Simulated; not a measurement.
# Ba4O12Mn2W2, PBE +U: a self-consistent calculation at fixed positions

Program: an electronic-structure code (development build), plane waves with its own PAW datasets. The cell matches entry 1528638 of the Crystallography Open Database, at 1.010 times its volume per atom.

## Input

Lengths are in Å, energies in eV and positions fractional. Keys for the starting density, mixing and convergence are left out.

```yaml
crystal:
  lattice:
    - [0.0, 8.22035151, 8.22035151]
    - [4.11017576, 0.0, 4.11017576]
    - [4.11017576, 4.11017576, 0.0]
  atoms:
    - { symbol: Ba, position: [0.125, 0.25, 0.25] }
    - { symbol: Ba, position: [0.625, 0.25, 0.25] }
    - { symbol: Ba, position: [0.375, 0.75, 0.75] }
    - { symbol: Ba, position: [0.875, 0.75, 0.75] }
    - { symbol: O, position: [0.375, 0.25, 0.25] }
    - { symbol: O, position: [0.875, 0.25, 0.25] }
    - { symbol: O, position: [0.125, 0.75, 0.25] }
    - { symbol: O, position: [0.625, 0.75, 0.25] }
    - { symbol: O, position: [0.125, 0.75, 0.75] }
    - { symbol: O, position: [0.625, 0.75, 0.75] }
    - { symbol: O, position: [0.375, 0.25, 0.75] }
    - { symbol: O, position: [0.875, 0.25, 0.75] }
    - { symbol: O, position: [0.125, 0.25, 0.75] }
    - { symbol: O, position: [0.625, 0.25, 0.75] }
    - { symbol: O, position: [0.375, 0.75, 0.25] }
    - { symbol: O, position: [0.875, 0.75, 0.25] }
    - { symbol: Mn, position: [0.0, 0.0, 0.0], spin: 4.5 }
    - { symbol: Mn, position: [0.5, 0.0, 0.0], spin: -4.5 }
    - { symbol: W, position: [0.25, 0.5, 0.5], spin: 1.0 }
    - { symbol: W, position: [0.75, 0.5, 0.5], spin: -1.0 }
kpoints:
  mp_grid: { grid: [2, 4, 4], shift: [0.0, 0.0, 0.0] }
magnetization:
  spin_polarized: true
scf:
  occupations: { method: fermi_dirac, width: 0.0525 }
hamiltonian:
  pseudopotentials: { kind: paw }
  xc: pbe
  hubbard:
    projectors: all-electron-ortho-atomic
    sites: [{ species: Mn, l: d, u: 4.04, j: 0.51 }]
basis:
  ecutwfc: 420
```

## Result

- Free energy: -59189.9679 eV per cell, -2959.4984 eV per atom (its zero depends on the PAW datasets)
- Energy extrapolated to zero smearing: -59189.9677 eV per cell
- Valence electrons: 170
- k-points at the start of the run: 8
- Spin: collinear
- Total spin moment of the cell: about 0.0 μB

Electrons near each atom are the smooth valence density's integral over a sphere (radii in Å: Ba 1.40, O 0.95, Mn 1.40, W 1.40). The spheres may overlap, only waves up to 11 Å⁻¹ are summed, and the values aren't ionic charges. The spin moments are the program's own, from other spheres that don't overlap.

| Atom | Electrons | Spin moment, μB |
|---|---|---|
| Ba 1 | 7.39 | 0.00 |
| Ba 2 | 7.39 | 0.00 |
| Ba 3 | 7.39 | 0.00 |
| Ba 4 | 7.39 | 0.00 |
| O 5 | 5.68 | -0.01 |
| O 6 | 5.68 | 0.01 |
| O 7 | 5.68 | 0.01 |
| O 8 | 5.68 | -0.01 |
| O 9 | 5.68 | 0.01 |
| O 10 | 5.68 | -0.01 |
| O 11 | 5.68 | -0.01 |
| O 12 | 5.68 | 0.01 |
| O 13 | 5.68 | 0.01 |
| O 14 | 5.68 | -0.01 |
| O 15 | 5.68 | -0.01 |
| O 16 | 5.68 | 0.01 |
| Mn 17 | 14.68 | 4.00 |
| Mn 18 | 14.68 | -4.00 |
| W 19 | 12.55 | 0.00 |
| W 20 | 12.55 | 0.00 |

Long-wave Fourier components of the smooth valence density, as the integral over the cell of the density times exp(-iG·r), in electrons:

| h k l | d, Å | Re | Im |
|---|---|---|---|
| 0 1 0 | 4.746 | 4.66 | 0.00 |
| 0 0 1 | 4.746 | 4.66 | 0.00 |
| 2 1 1 | 4.746 | 4.66 | 0.00 |
| 2 0 0 | 4.746 | 4.66 | 0.00 |
| 0 1 1 | 4.110 | 41.9 | 0.00 |
| 2 0 1 | 4.110 | 41.9 | 0.00 |
| 2 1 0 | 4.110 | 41.9 | 0.00 |
| 0 1 -1 | 2.906 | 29.2 | 0.00 |
| 2 2 1 | 2.906 | 29.2 | 0.00 |
| 2 1 2 | 2.906 | 29.2 | 0.00 |
| 2 0 -1 | 2.906 | 29.2 | 0.00 |
| 2 -1 0 | 2.906 | 29.2 | 0.00 |
| 4 1 1 | 2.906 | 29.2 | 0.00 |
| 2 2 0 | 2.478 | 7.13 | 0.00 |

This state isn't known to be the ground state.
